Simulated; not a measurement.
# Ag2S6Ta2, a composed functional: a self-consistent calculation at fixed positions

Program: an electronic-structure code (development build), plane waves with its own PAW datasets. The cell is strained, with displaced atoms. It was generated, and needn't be a real material.

## Input

Lengths are in Å, energies in eV and positions fractional. Keys for the starting density, mixing and convergence are left out.

```yaml
crystal:
  lattice:
    - [3.228633, -0.044481, -0.031199]
    - [1.706961, -7.318584, 0.046935]
    - [0.071619, 0.068922, -7.836748]
  atoms:
    - { symbol: Ag, position: [0.975189, 0.006117, 0.74249] }
    - { symbol: Ag, position: [0.005993, 0.004717, 0.245848] }
    - { symbol: S, position: [0.887171, 0.208277, 0.020709] }
    - { symbol: S, position: [0.114309, 0.788183, 0.518655] }
    - { symbol: S, position: [0.657921, 0.654372, 0.842942] }
    - { symbol: S, position: [0.316616, 0.354847, 0.332043] }
    - { symbol: Ta, position: [0.281243, 0.473795, 0.008022] }
    - { symbol: Ta, position: [0.722582, 0.533564, 0.511479] }
    - { symbol: S, position: [0.668277, 0.670543, 0.184793] }
    - { symbol: S, position: [0.323301, 0.343011, 0.684504] }
kpoints:
  mp_grid: { grid: [4, 2, 1], shift: [0, 0, 0] }
magnetization:
  spin_polarized: false
scf:
  occupations: { method: fermi_dirac }
hamiltonian:
  pseudopotentials: { kind: paw }
  xc:
    exchange: hjs_pbesol
    correlation: pbesol
    exx: { coeff: 0.321, omega: 0.178 }
total_charge: 1
basis:
  ecutwfc: 420
```

## Result

The hybrid ran on the mesh above. Its free energy and density were then corrected to a 6×3×3 mesh, by adding the change that a PBEsol run showed between the two meshes.

- Free energy: -40168.9567 eV per cell, -4016.8957 eV per atom (its zero depends on the PAW datasets)
- Valence electrons: 99
- k-points at the start of the run: 6
- Spin: not polarised

Electrons near each atom are the smooth valence density's integral over a sphere (radii in Å: Ag 1.40, S 1.32, Ta 1.40). The spheres may overlap, only waves up to 11 Å⁻¹ are summed, and the values aren't ionic charges.

| Atom | Electrons |
|---|---|
| Ag 1 | 17.97 |
| Ag 2 | 17.97 |
| S 3 | 5.44 |
| S 4 | 5.48 |
| S 5 | 5.39 |
| S 6 | 5.37 |
| Ta 7 | 11.13 |
| Ta 8 | 11.14 |
| S 9 | 5.31 |
| S 10 | 5.34 |

Long-wave Fourier components of the smooth valence density, as its integral over the cell times exp(-iG·r), in electrons:

| h k l | d, Å | Re | Im |
|---|---|---|---|
| 0 0 1 | 7.835 | -0.06 | -0.02 |
| 0 1 0 | 7.293 | 4.04 | -0.26 |
| 0 1 -1 | 5.386 | 0.07 | -5.28 |
| 0 1 1 | 5.292 | -0.55 | -5.78 |
| 0 0 2 | 3.917 | -14.1 | -4.84 |
| 0 2 0 | 3.647 | 31.7 | -2.36 |
| 0 1 -2 | 3.477 | -36.5 | 3.09 |
| 0 1 2 | 3.426 | -36.6 | -0.12 |
| 0 2 -1 | 3.329 | -0.56 | -3.03 |
| 0 2 1 | 3.284 | -0.15 | -2.36 |
| 1 1 0 | 3.169 | 25.5 | 0.64 |
| 1 0 0 | 3.134 | 22.4 | 1.24 |
| 1 1 1 | 2.953 | -1.73 | 5.71 |
| 1 0 1 | 2.932 | -3.12 | -5.43 |

This state isn't known to be the ground state.
